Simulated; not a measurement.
# CrFe, PBE: a self-consistent calculation at fixed positions

Program: an electronic-structure code (development build), plane waves with its own PAW datasets. The cell is a known structure type with other elements put in, at an estimated volume. It was generated, and needn't be a real material.

## Input

Lengths are in Å, energies in eV and positions fractional. Keys for the starting density, mixing and convergence are left out.

```yaml
crystal:
  lattice:
    - [2.89916387, 0.0, 0.0]
    - [0.0, 2.89916387, 0.0]
    - [0.0, 0.0, 2.89916387]
  atoms:
    - { symbol: Cr, position: [0.0, 0.0, 0.0], spin: 2.14, spin_axis: [0.58612, -0.73387, 0.34336] }
    - { symbol: Fe, position: [0.5, 0.5, 0.5], spin: 2.85, spin_axis: [0.48867, -0.62644, 0.60727] }
kpoints:
  mp_grid: { grid: [6, 6, 6], shift: [0.0, 0.0, 0.0] }
magnetization:
  noncollinear: true
  spin_orbit: false
scf:
  occupations: { method: fermi_dirac }
hamiltonian:
  pseudopotentials: { kind: paw }
  xc: pbe
basis:
  ecutwfc: 420
```

## Result

The moments were held by a constraint that the input above leaves out: spin_locking {"lock_directions": true}.

- Free energy: -7857.8504 eV per cell, -3928.9252 eV per atom (its zero depends on the PAW datasets)
- Energy extrapolated to zero smearing: -7857.8033 eV per cell
- Valence electrons: 30
- k-points at the start of the run: 20
- Spin: spinor wavefunctions
- Total spin moment of the cell: about (0.9, -1.2, 1.2) μB

Electrons near each atom are the smooth valence density's integral over a sphere (radii in Å: Cr 1.40, Fe 1.40). The spheres may overlap, only waves up to 11 Å⁻¹ are summed, and the values aren't ionic charges. The spin moments are the program's own, under a smooth weight round each atom that overlaps its neighbours', so an atom can show some of a neighbour's spin and they needn't add up to the total.

| Atom | Electrons | Spin moment (x, y, z), μB |
|---|---|---|
| Cr 1 | 13.65 | 0.01, -0.01, 0.01 |
| Fe 2 | 15.95 | 0.92, -1.18, 1.15 |

Long-wave Fourier components of the smooth valence density, as the integral over the cell of the density times exp(-iG·r), in electrons:

| h k l | d, Å | Re | Im |
|---|---|---|---|
| 0 0 1 | 2.899 | -2.05 | 0.00 |
| 0 1 0 | 2.899 | -2.05 | 0.00 |
| 1 0 0 | 2.899 | -2.05 | 0.00 |
| 0 1 1 | 2.050 | 15.2 | 0.00 |
| 0 1 -1 | 2.050 | 15.2 | 0.00 |
| 1 0 1 | 2.050 | 15.2 | 0.00 |
| 1 0 -1 | 2.050 | 15.2 | 0.00 |
| 1 1 0 | 2.050 | 15.2 | 0.00 |
| 1 -1 0 | 2.050 | 15.2 | 0.00 |
| 1 1 1 | 1.674 | -1.60 | 0.00 |
| 1 1 -1 | 1.674 | -1.60 | 0.00 |
| 1 -1 1 | 1.674 | -1.60 | 0.00 |
| 1 -1 -1 | 1.674 | -1.60 | 0.00 |
| 0 0 2 | 1.450 | 9.80 | 0.00 |
